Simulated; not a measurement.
# Au4I4Pt, r2SCAN with spin-orbit coupling: a self-consistent calculation at fixed positions

Program: an electronic-structure code (development build), plane waves with its own PAW datasets. The cell is a crystal's, with a point defect. It was generated, and needn't be a real material.

## Input

Lengths are in Å, energies in eV and positions fractional. Keys for the starting density, mixing and convergence are left out.

```yaml
crystal:
  lattice:
    - [4.655383, 0.082383, 0.021534]
    - [0.082383, 4.471258, -0.059288]
    - [0.067967, -0.187131, 14.552802]
  atoms:
    - { symbol: Au, position: [0.015052, 0.0097, 0.992382] }
    - { symbol: Au, position: [0.503689, 0.023704, 0.508881] }
    - { symbol: Au, position: [0.504444, 0.523923, 0.995274] }
    - { symbol: Au, position: [0.949793, 0.535775, 0.510092] }
    - { symbol: I, position: [0.258074, 0.253689, 0.155911] }
    - { symbol: I, position: [0.227336, 0.258805, 0.654097] }
    - { symbol: I, position: [0.736388, 0.779724, 0.348566] }
    - { symbol: I, position: [0.79574, 0.684423, 0.84734] }
    - { symbol: Pt, position: [0.34214, 0.286263, 0.833401] }
kpoints:
  mp_grid: { grid: [4, 4, 2], shift: [0.0, 0.5, 0.5] }
magnetization:
  noncollinear: true
  spin_orbit: true
scf:
  occupations: { method: fermi_dirac }
hamiltonian:
  pseudopotentials: { kind: paw_fr }
  xc: r2scan
basis:
  ecutwfc: 500
```

## Result

- Free energy: -95127.4609 eV per cell, -10569.7179 eV per atom (its zero depends on the PAW datasets)
- Energy extrapolated to zero smearing: -95127.4324 eV per cell
- Valence electrons: 162
- k-points at the start of the run: 16
- Spin: spinor wavefunctions, with every site's spin moment under 0.01 μB

Electrons near each atom are the smooth valence density's integral over a sphere (radii in Å: Au 1.40, I 1.40, Pt 1.40). The spheres may overlap, only waves up to 11 Å⁻¹ are summed, and the values aren't ionic charges.

| Atom | Electrons |
|---|---|
| Au 1 | 17.67 |
| Au 2 | 17.73 |
| Au 3 | 17.74 |
| Au 4 | 17.68 |
| I 5 | 15.00 |
| I 6 | 15.11 |
| I 7 | 15.02 |
| I 8 | 15.02 |
| Pt 9 | 16.85 |

Long-wave Fourier components of the smooth valence density, as its integral over the cell times exp(-iG·r), in electrons:

| h k l | d, Å | Re | Im |
|---|---|---|---|
| 0 0 1 | 14.549 | 8.57 | 18.8 |
| 0 0 2 | 7.274 | 39.4 | 13.2 |
| 0 0 3 | 4.849 | -14.6 | 9.33 |
| 1 0 0 | 4.653 | -4.90 | -8.53 |
| 0 1 0 | 4.468 | -6.63 | -12.7 |
| 1 0 1 | 4.445 | 8.33 | -12.8 |
| 1 0 -1 | 4.419 | -12.0 | -11.9 |
| 0 1 -1 | 4.303 | -17.9 | 1.87 |
| 0 1 1 | 4.240 | 6.42 | -16.0 |
| 1 0 2 | 3.938 | -33.1 | 5.59 |
| 1 0 -2 | 3.902 | 36.1 | 15.0 |
| 0 1 -2 | 3.853 | 35.8 | 13.3 |
| 0 1 2 | 3.763 | -29.3 | 6.39 |
| 0 0 4 | 3.637 | 11.4 | -11.8 |

This state isn't known to be the ground state.
